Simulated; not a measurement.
# Co2Y2In4, PBE: a self-consistent calculation at fixed positions

Program: an electronic-structure code (development build), plane waves with its own PAW datasets. The cell is a known structure type with other elements put in, then strained and with its atoms displaced. It was generated, and needn't be a real material.

## Input

Lengths are in Å, energies in eV and positions fractional. Keys for the starting density, mixing and convergence are left out.

```yaml
crystal:
  lattice:
    - [4.454595, 0.003283, 0.025432]
    - [2.223334, -5.353338, -0.00964]
    - [-0.043023, -0.031324, -7.62093]
  atoms:
    - { symbol: Co, position: [0.753759, 0.412563, 0.743304] }
    - { symbol: Co, position: [0.280565, 0.576938, 0.250978] }
    - { symbol: "Y", position: [0.067506, 0.860347, 0.754959] }
    - { symbol: "Y", position: [0.951251, 0.143061, 0.26141] }
    - { symbol: In, position: [0.394084, 0.23031, 0.951103] }
    - { symbol: In, position: [0.722317, 0.646561, 0.485301] }
    - { symbol: In, position: [0.68658, 0.750577, 0.012461] }
    - { symbol: In, position: [0.350281, 0.277937, 0.523068] }
kpoints:
  mp_grid: { grid: [5, 4, 3], shift: [0.0, 0.0, 0.0] }
magnetization:
  spin_polarized: false
scf:
  occupations: { method: fermi_dirac }
  lower_state_search: "off"
hamiltonian:
  pseudopotentials: { kind: paw }
  xc: pbe
basis:
  ecutwfc: 420
```

## Result

- Free energy: -40341.2109 eV per cell, -5042.6514 eV per atom (its zero depends on the PAW datasets)
- Energy extrapolated to zero smearing: -40341.0831 eV per cell
- Valence electrons: 108
- k-points at the start of the run: 31
- Spin: not polarised

Electrons near each atom are the smooth valence density's integral over a sphere (radii in Å: Co 1.39, Y 1.40, In 1.40). The spheres may overlap, only waves up to 11 Å⁻¹ are summed, and the values aren't ionic charges.

| Atom | Electrons |
|---|---|
| Co 1 | 16.58 |
| Co 2 | 16.35 |
| Y 3 | 8.85 |
| Y 4 | 8.80 |
| In 5 | 11.55 |
| In 6 | 11.63 |
| In 7 | 11.58 |
| In 8 | 11.60 |

Long-wave Fourier components of the smooth valence density, as its integral over the cell times exp(-iG·r), in electrons:

| h k l | d, Å | Re | Im |
|---|---|---|---|
| 0 0 1 | 7.620 | -1.57 | 3.27 |
| 0 1 0 | 5.355 | -23.2 | -2.93 |
| 0 1 1 | 4.398 | 18.1 | 4.48 |
| 0 1 -1 | 4.364 | 0.35 | 1.88 |
| 1 0 0 | 4.115 | -7.69 | 4.09 |
| 1 1 0 | 4.111 | -0.11 | 0.84 |
| 0 0 2 | 3.810 | -7.25 | 3.27 |
| 1 0 -1 | 3.642 | 15.2 | 0.29 |
| 1 1 -1 | 3.629 | -15.3 | 6.28 |
| 1 1 1 | 3.607 | 10.1 | 0.67 |
| 1 0 1 | 3.600 | -22.3 | 0.90 |
| 0 1 2 | 3.117 | 12.5 | 2.43 |
| 0 1 -2 | 3.092 | 8.43 | -0.69 |
| 1 0 -2 | 2.815 | -21.1 | 5.55 |

This state isn't known to be the ground state.
